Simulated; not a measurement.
# Rb2F8Au2, PBEsol: a self-consistent calculation at fixed positions

Program: an electronic-structure code (development build), plane waves with its own PAW datasets. The cell is strained, with displaced atoms. It was generated, and needn't be a real material.

## Input

Lengths are in Å, energies in eV and positions fractional. Keys for the starting density, mixing and convergence are left out.

```yaml
crystal:
  lattice:
    - [0.033195, 6.462033, -0.180559]
    - [6.571881, 0.033195, 0.042917]
    - [3.261392, 3.420723, -5.840846]
  atoms:
    - { symbol: Rb, position: [0.254376, 0.254296, 0.495069] }
    - { symbol: Rb, position: [0.767512, 0.764469, 0.476127] }
    - { symbol: F, position: [0.797323, 0.28262, 0.756083] }
    - { symbol: F, position: [0.277476, 0.463016, 0.757258] }
    - { symbol: F, position: [0.444461, 0.967586, 0.755355] }
    - { symbol: F, position: [0.947399, 0.783795, 0.767254] }
    - { symbol: F, position: [0.70288, 0.533177, 0.226881] }
    - { symbol: F, position: [0.198247, 0.707352, 0.253268] }
    - { symbol: F, position: [0.036698, 0.201221, 0.243926] }
    - { symbol: F, position: [0.565094, 0.037623, 0.225154] }
    - { symbol: Au, position: [0.496579, 0.993667, 0.015212] }
    - { symbol: Au, position: [0.979292, 0.505064, 0.01312] }
kpoints:
  mp_grid: { grid: [4, 3, 3], shift: [0.5, 0.0, 0.5] }
magnetization:
  spin_polarized: false
scf:
  occupations: { method: gaussian, width: 0.0129 }
  lower_state_search: "off"
hamiltonian:
  pseudopotentials: { kind: paw }
  xc: pbesol
basis:
  ecutwfc: 420
```

## Result

- Free energy: -38848.5541 eV per cell, -3237.3795 eV per atom (its zero depends on the PAW datasets)
- Energy extrapolated to zero smearing: -38848.5541 eV per cell
- Valence electrons: 112
- k-points at the start of the run: 18
- Spin: not polarised

Electrons near each atom are the smooth valence density's integral over a sphere (radii in Å: Rb 1.40, F 0.96, Au 1.40). The spheres may overlap, only waves up to 11 Å⁻¹ are summed, and the values aren't ionic charges.

| Atom | Electrons |
|---|---|
| Rb 1 | 7.46 |
| Rb 2 | 7.47 |
| F 3 | 6.58 |
| F 4 | 6.61 |
| F 5 | 6.56 |
| F 6 | 6.59 |
| F 7 | 6.75 |
| F 8 | 6.61 |
| F 9 | 6.58 |
| F 10 | 6.64 |
| Au 11 | 17.65 |
| Au 12 | 17.94 |

Long-wave Fourier components of the smooth valence density, as its integral over the cell times exp(-iG·r), in electrons:

| h k l | d, Å | Re | Im |
|---|---|---|---|
| 1 0 1 | 5.776 | 1.15 | 3.55 |
| 0 0 1 | 5.764 | 21.9 | -3.91 |
| 0 1 0 | 5.744 | 0.74 | 0.79 |
| 0 1 1 | 5.675 | 0.78 | 0.82 |
| 1 0 0 | 5.497 | 1.83 | 2.47 |
| 1 1 1 | 4.629 | -29.9 | -2.37 |
| 1 -1 0 | 4.580 | -30.4 | -1.48 |
| 1 -1 1 | 3.678 | -36.6 | -1.69 |
| 1 1 2 | 3.667 | -39.8 | 2.54 |
| 1 1 0 | 3.555 | -35.7 | 0.10 |
| 1 -1 -1 | 3.500 | -36.0 | -3.24 |
| 1 0 2 | 3.389 | 0.24 | 3.88 |
| 0 1 -1 | 3.338 | -0.88 | 1.30 |
| 0 1 2 | 3.297 | -2.35 | 0.56 |

This state isn't known to be the ground state.
